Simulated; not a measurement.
# K2NaF6Mo, a composed functional: a self-consistent calculation at fixed positions

Program: an electronic-structure code (development build), plane waves with its own PAW datasets. The cell is strained, with displaced atoms. It was generated, and needn't be a real material.

## Input

Lengths are in Å, energies in eV and positions fractional. Keys for the starting density, mixing and convergence are left out.

```yaml
crystal:
  lattice:
    - [0.040401, 4.182878, 4.145545]
    - [4.1307, 0.03705, 4.148895]
    - [4.155499, 4.211028, 0.012251]
  atoms:
    - { symbol: K, position: [0.286803, 0.249805, 0.213146] }
    - { symbol: K, position: [0.756485, 0.767703, 0.719398] }
    - { symbol: Na, position: [0.475314, 0.513013, 0.500089] }
    - { symbol: F, position: [0.738942, 0.248981, 0.214395] }
    - { symbol: F, position: [0.2367, 0.795832, 0.237382] }
    - { symbol: F, position: [0.214917, 0.789466, 0.76839] }
    - { symbol: F, position: [0.783283, 0.225648, 0.78253] }
    - { symbol: F, position: [0.254514, 0.264744, 0.772556] }
    - { symbol: F, position: [0.749712, 0.761834, 0.26189] }
    - { symbol: Mo, position: [0.051118, 0.00588, 0.952217] }
kpoints:
  mp_grid: { grid: [2, 2, 2], shift: [0, 0, 0] }
magnetization:
  spin_polarized: false
scf:
  occupations: { method: fermi_dirac }
hamiltonian:
  pseudopotentials: { kind: paw }
  xc: { preset: r2scan0, exx: 0.378 }
basis:
  ecutwfc: 500
```

## Result

The hybrid ran on the mesh above. Its free energy and density were then corrected to a 4×4×4 mesh, by adding the change that an r2SCAN run showed between the two meshes.

- Free energy: -14400.5188 eV per cell, -1440.0519 eV per atom (its zero depends on the PAW datasets)
- Valence electrons: 83
- k-points at the start of the run: 8
- Spin: not polarised

Electrons near each atom are the smooth valence density's integral over a sphere (radii in Å: K 1.40, Na 1.40, F 0.96, Mo 1.40). The spheres may overlap, only waves up to 11 Å⁻¹ are summed, and the values aren't ionic charges.

| Atom | Electrons |
|---|---|
| K 1 | 7.84 |
| K 2 | 7.82 |
| Na 3 | 8.76 |
| F 4 | 6.79 |
| F 5 | 6.82 |
| F 6 | 7.00 |
| F 7 | 6.88 |
| F 8 | 6.86 |
| F 9 | 6.76 |
| Mo 10 | 14.03 |

Long-wave Fourier components of the smooth valence density, as the integral over the cell of the density times exp(-iG·r), in electrons:

| h k l | d, Å | Re | Im |
|---|---|---|---|
| 1 1 1 | 4.823 | 6.14 | -1.05 |
| 0 0 1 | 4.804 | 7.07 | 2.90 |
| 0 1 0 | 4.766 | 7.94 | -0.26 |
| 1 0 0 | 4.761 | 3.71 | -4.14 |
| 1 0 1 | 4.178 | 17.4 | 2.45 |
| 1 1 0 | 4.141 | 16.4 | -0.58 |
| 0 1 1 | 4.122 | 17.4 | -3.27 |
| 1 1 2 | 2.958 | 13.7 | 2.61 |
| 2 1 1 | 2.944 | 12.7 | 5.12 |
| 0 1 -1 | 2.938 | 12.6 | -7.77 |
| 1 2 1 | 2.927 | 13.7 | -0.35 |
| 1 0 -1 | 2.916 | 11.2 | -8.68 |
| 1 -1 0 | 2.912 | 13.7 | -3.47 |
| 2 1 2 | 2.528 | -1.77 | 0.27 |

This state isn't known to be the ground state.
